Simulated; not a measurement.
# F12Nb2Ag2, RPBE: a self-consistent calculation at fixed positions

Program: an electronic-structure code (development build), plane waves with its own PAW datasets. The cell is a known structure type with other elements put in, at an estimated volume. It was generated, and needn't be a real material.

## Input

Lengths are in Å, energies in eV and positions fractional. Keys for the starting density, mixing and convergence are left out.

```yaml
crystal:
  lattice:
    - [4.951035, 0.0, 0.0]
    - [0.0, 4.951035, 0.0]
    - [0.0, 0.0, 9.520749]
  atoms:
    - { symbol: F, position: [0.733, 0.733, 0.0] }
    - { symbol: F, position: [0.267, 0.733, 0.5] }
    - { symbol: F, position: [0.267, 0.267, 0.0] }
    - { symbol: F, position: [0.733, 0.267, 0.5] }
    - { symbol: F, position: [0.812, 0.188, 0.135] }
    - { symbol: F, position: [0.812, 0.812, 0.635] }
    - { symbol: F, position: [0.188, 0.812, 0.135] }
    - { symbol: F, position: [0.188, 0.188, 0.635] }
    - { symbol: F, position: [0.812, 0.812, 0.365] }
    - { symbol: F, position: [0.812, 0.188, 0.865] }
    - { symbol: F, position: [0.188, 0.188, 0.365] }
    - { symbol: F, position: [0.188, 0.812, 0.865] }
    - { symbol: Nb, position: [0.0, 0.0, 0.0] }
    - { symbol: Nb, position: [0.0, 0.0, 0.5] }
    - { symbol: Ag, position: [0.5, 0.5, 0.25] }
    - { symbol: Ag, position: [0.5, 0.5, 0.75] }
kpoints:
  mp_grid: { grid: [4, 4, 2], shift: [0.5, 0.5, 0.0] }
magnetization:
  spin_polarized: false
scf:
  occupations: { method: fermi_dirac }
  lower_state_search: "off"
hamiltonian:
  pseudopotentials: { kind: paw }
  xc: rpbe
basis:
  ecutwfc: 420
```

## Result

- Free energy: -34048.9270 eV per cell, -2128.0579 eV per atom (its zero depends on the PAW datasets)
- Energy extrapolated to zero smearing: -34048.9270 eV per cell
- Valence electrons: 148
- k-points at the start of the run: 6
- Spin: not polarised

Electrons near each atom are the smooth valence density's integral over a sphere (radii in Å: F 0.96, Nb 1.40, Ag 1.40). The spheres may overlap, only waves up to 11 Å⁻¹ are summed, and the values aren't ionic charges.

| Atom | Electrons |
|---|---|
| F 1 | 6.77 |
| F 2 | 6.77 |
| F 3 | 6.77 |
| F 4 | 6.77 |
| F 5 | 6.79 |
| F 6 | 6.79 |
| F 7 | 6.79 |
| F 8 | 6.79 |
| F 9 | 6.79 |
| F 10 | 6.79 |
| F 11 | 6.79 |
| F 12 | 6.79 |
| Nb 13 | 13.04 |
| Nb 14 | 13.04 |
| Ag 15 | 17.71 |
| Ag 16 | 17.71 |

Long-wave Fourier components of the smooth valence density, as the integral over the cell of the density times exp(-iG·r), in electrons:

| h k l | d, Å | Re | Im |
|---|---|---|---|
| 0 1 0 | 4.951 | 3.81 | 0.00 |
| 1 0 0 | 4.951 | 3.81 | 0.00 |
| 0 0 2 | 4.760 | 6.26 | 0.00 |
| 1 1 0 | 3.501 | 50.1 | 0.00 |
| 1 -1 0 | 3.501 | 50.1 | 0.00 |
| 0 1 2 | 3.432 | 37.8 | 0.00 |
| 0 1 -2 | 3.432 | 37.8 | 0.00 |
| 1 0 2 | 3.432 | 37.8 | 0.00 |
| 1 0 -2 | 3.432 | 37.8 | 0.00 |
| 1 1 1 | 3.286 | 3.26 | 0.00 |
| 1 1 -1 | 3.286 | 3.26 | 0.00 |
| 1 -1 1 | 3.286 | -3.26 | 0.00 |
| 1 -1 -1 | 3.286 | -3.26 | 0.00 |
| 1 1 2 | 2.820 | -12.5 | 0.00 |

This state isn't known to be the ground state.
